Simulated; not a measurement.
# Ga3TlO12Cd4, PBE: a self-consistent calculation at fixed positions

Program: an electronic-structure code (development build), plane waves with its own PAW datasets. The cell is a crystal's, with a point defect. It was generated, and needn't be a real material.

## Input

Lengths are in Å, energies in eV and positions fractional. Keys for the starting density, mixing and convergence are left out.

```yaml
crystal:
  lattice:
    - [2.713604, 1.605325, 4.329077]
    - [-2.802724, 1.649082, 4.368602]
    - [-2.726935, -7.792731, 4.253752]
  atoms:
    - { symbol: Ga, position: [0.009473, 0.945091, 0.982652] }
    - { symbol: Tl, position: [0.474988, 0.005861, 0.49848] }
    - { symbol: Ga, position: [0.740435, 0.512747, 0.241145] }
    - { symbol: Ga, position: [0.265721, 0.516517, 0.738682] }
    - { symbol: O, position: [0.920596, 0.700539, 0.13758] }
    - { symbol: O, position: [0.385082, 0.741049, 0.627529] }
    - { symbol: O, position: [0.580461, 0.801816, 0.346466] }
    - { symbol: O, position: [0.137186, 0.808479, 0.830356] }
    - { symbol: O, position: [0.105358, 0.260221, 0.42687] }
    - { symbol: O, position: [0.643652, 0.249302, 0.906157] }
    - { symbol: O, position: [0.538682, 0.318431, 0.355831] }
    - { symbol: O, position: [0.075628, 0.310474, 0.885351] }
    - { symbol: O, position: [0.953219, 0.181839, 0.180042] }
    - { symbol: O, position: [0.437552, 0.17463, 0.65293] }
    - { symbol: O, position: [0.398965, 0.781768, 0.084818] }
    - { symbol: O, position: [0.891679, 0.723449, 0.592307] }
    - { symbol: Cd, position: [0.3709, 0.230243, 0.123949] }
    - { symbol: Cd, position: [0.892597, 0.220394, 0.657334] }
    - { symbol: Cd, position: [0.093543, 0.758187, 0.368369] }
    - { symbol: Cd, position: [0.605288, 0.751604, 0.87576] }
kpoints:
  mp_grid: { grid: [4, 4, 2], shift: [0.0, 0.0, 0.5] }
magnetization:
  spin_polarized: false
scf:
  occupations: { method: fermi_dirac }
  lower_state_search: "off"
hamiltonian:
  pseudopotentials: { kind: paw }
  xc: pbe
basis:
  ecutwfc: 420
```

## Result

- Free energy: -62601.4259 eV per cell, -3130.0713 eV per atom (its zero depends on the PAW datasets)
- Energy extrapolated to zero smearing: -62601.2578 eV per cell
- Valence electrons: 204
- k-points at the start of the run: 16
- Spin: not polarised

Electrons near each atom are the smooth valence density's integral over a sphere (radii in Å: Ga 1.40, Tl 1.40, O 0.95, Cd 1.40). The spheres may overlap, only waves up to 11 Å⁻¹ are summed, and the values aren't ionic charges.

| Atom | Electrons |
|---|---|
| Ga 1 | 13.46 |
| Tl 2 | 13.02 |
| Ga 3 | 13.30 |
| Ga 4 | 13.24 |
| O 5 | 5.69 |
| O 6 | 5.85 |
| O 7 | 5.69 |
| O 8 | 5.83 |
| O 9 | 5.79 |
| O 10 | 5.65 |
| O 11 | 5.62 |
| O 12 | 5.54 |
| O 13 | 5.59 |
| O 14 | 5.73 |
| O 15 | 5.67 |
| O 16 | 5.66 |
| Cd 17 | 18.46 |
| Cd 18 | 18.59 |
| Cd 19 | 18.53 |
| Cd 20 | 18.56 |

Long-wave Fourier components of the smooth valence density, as its integral over the cell times exp(-iG·r), in electrons:

| h k l | d, Å | Re | Im |
|---|---|---|---|
| 0 0 1 | 8.803 | 2.84 | 2.77 |
| 0 1 1 | 4.682 | 1.66 | 3.74 |
| 1 0 0 | 4.622 | 1.97 | -5.77 |
| 1 1 0 | 4.598 | 0.34 | -2.78 |
| 0 1 0 | 4.535 | 6.21 | 6.54 |
| 1 0 -1 | 4.444 | -4.63 | 2.09 |
| 0 0 2 | 4.401 | -10.4 | 0.91 |
| 1 1 1 | 4.328 | 4.47 | 6.53 |
| 1 1 -1 | 3.862 | -5.51 | -14.3 |
| 0 1 2 | 3.823 | -6.90 | 3.08 |
| 1 0 1 | 3.812 | -5.87 | 2.00 |
| 0 1 -1 | 3.593 | 0.32 | -1.23 |
| 1 0 -2 | 3.530 | 1.41 | -6.33 |
| 1 1 2 | 3.425 | -9.66 | 8.77 |

This state isn't known to be the ground state.
